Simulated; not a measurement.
# Ca4Ge4Ag4, r2SCAN: a self-consistent calculation at fixed positions

Program: an electronic-structure code (development build), plane waves with its own PAW datasets. The cell is a known structure type with other elements put in, at an estimated volume. It was generated, and needn't be a real material.

## Input

Lengths are in Å, energies in eV and positions fractional. Keys for the starting density, mixing and convergence are left out.

```yaml
crystal:
  lattice:
    - [7.277421, 0.0, 0.0]
    - [0.0, 4.333597, 0.0]
    - [0.0, 0.0, 7.924156]
  atoms:
    - { symbol: Ca, position: [0.0173, 0.25, 0.6967] }
    - { symbol: Ca, position: [0.4827, 0.75, 0.1967] }
    - { symbol: Ca, position: [0.5173, 0.25, 0.8033] }
    - { symbol: Ca, position: [0.9827, 0.75, 0.3033] }
    - { symbol: Ge, position: [0.2592, 0.25, 0.3887] }
    - { symbol: Ge, position: [0.2408, 0.75, 0.8887] }
    - { symbol: Ge, position: [0.7592, 0.25, 0.1113] }
    - { symbol: Ge, position: [0.7408, 0.75, 0.6113] }
    - { symbol: Ag, position: [0.144, 0.25, 0.0661] }
    - { symbol: Ag, position: [0.356, 0.75, 0.5661] }
    - { symbol: Ag, position: [0.644, 0.25, 0.4339] }
    - { symbol: Ag, position: [0.856, 0.75, 0.9339] }
kpoints:
  mp_grid: { grid: [3, 4, 3], shift: [0.0, 0.0, 0.5] }
magnetization:
  spin_polarized: false
scf:
  occupations: { method: gaussian, width: 0.0276 }
  lower_state_search: "off"
hamiltonian:
  pseudopotentials: { kind: paw }
  xc: r2scan
basis:
  ecutwfc: 500
```

## Result

- Free energy: -54919.4865 eV per cell, -4576.6239 eV per atom (its zero depends on the PAW datasets)
- Energy extrapolated to zero smearing: -54919.4863 eV per cell
- Valence electrons: 172
- k-points at the start of the run: 12
- Spin: not polarised

Electrons near each atom are the smooth valence density's integral over a sphere (radii in Å: Ca 1.40, Ge 1.40, Ag 1.40). The spheres may overlap, only waves up to 11 Å⁻¹ are summed, and the values aren't ionic charges.

| Atom | Electrons |
|---|---|
| Ca 1 | 8.49 |
| Ca 2 | 8.49 |
| Ca 3 | 8.49 |
| Ca 4 | 8.49 |
| Ge 5 | 12.99 |
| Ge 6 | 12.99 |
| Ge 7 | 12.99 |
| Ge 8 | 12.99 |
| Ag 9 | 18.16 |
| Ag 10 | 18.16 |
| Ag 11 | 18.16 |
| Ag 12 | 18.16 |

Long-wave Fourier components of the smooth valence density, as its integral over the cell times exp(-iG·r), in electrons:

| h k l | d, Å | Re | Im |
|---|---|---|---|
| 1 0 1 | 5.360 | 29.2 | 0.00 |
| 1 0 -1 | 5.360 | 29.2 | 0.00 |
| 0 0 2 | 3.962 | 26.3 | 0.00 |
| 0 1 1 | 3.802 | -26.7 | 0.00 |
| 0 1 -1 | 3.802 | 26.7 | 0.00 |
| 2 0 0 | 3.639 | -31.0 | 0.00 |
| 1 0 2 | 3.480 | 7.42 | 0.00 |
| 1 0 -2 | 3.480 | -7.42 | 0.00 |
| 1 1 1 | 3.370 | -6.84 | 0.00 |
| 1 1 -1 | 3.370 | -6.84 | 0.00 |
| 1 -1 1 | 3.370 | 6.84 | 0.00 |
| 1 -1 -1 | 3.370 | 6.84 | 0.00 |
| 2 0 1 | 3.307 | -13.1 | 0.00 |
| 2 0 -1 | 3.307 | 13.1 | 0.00 |

This state isn't known to be the ground state.
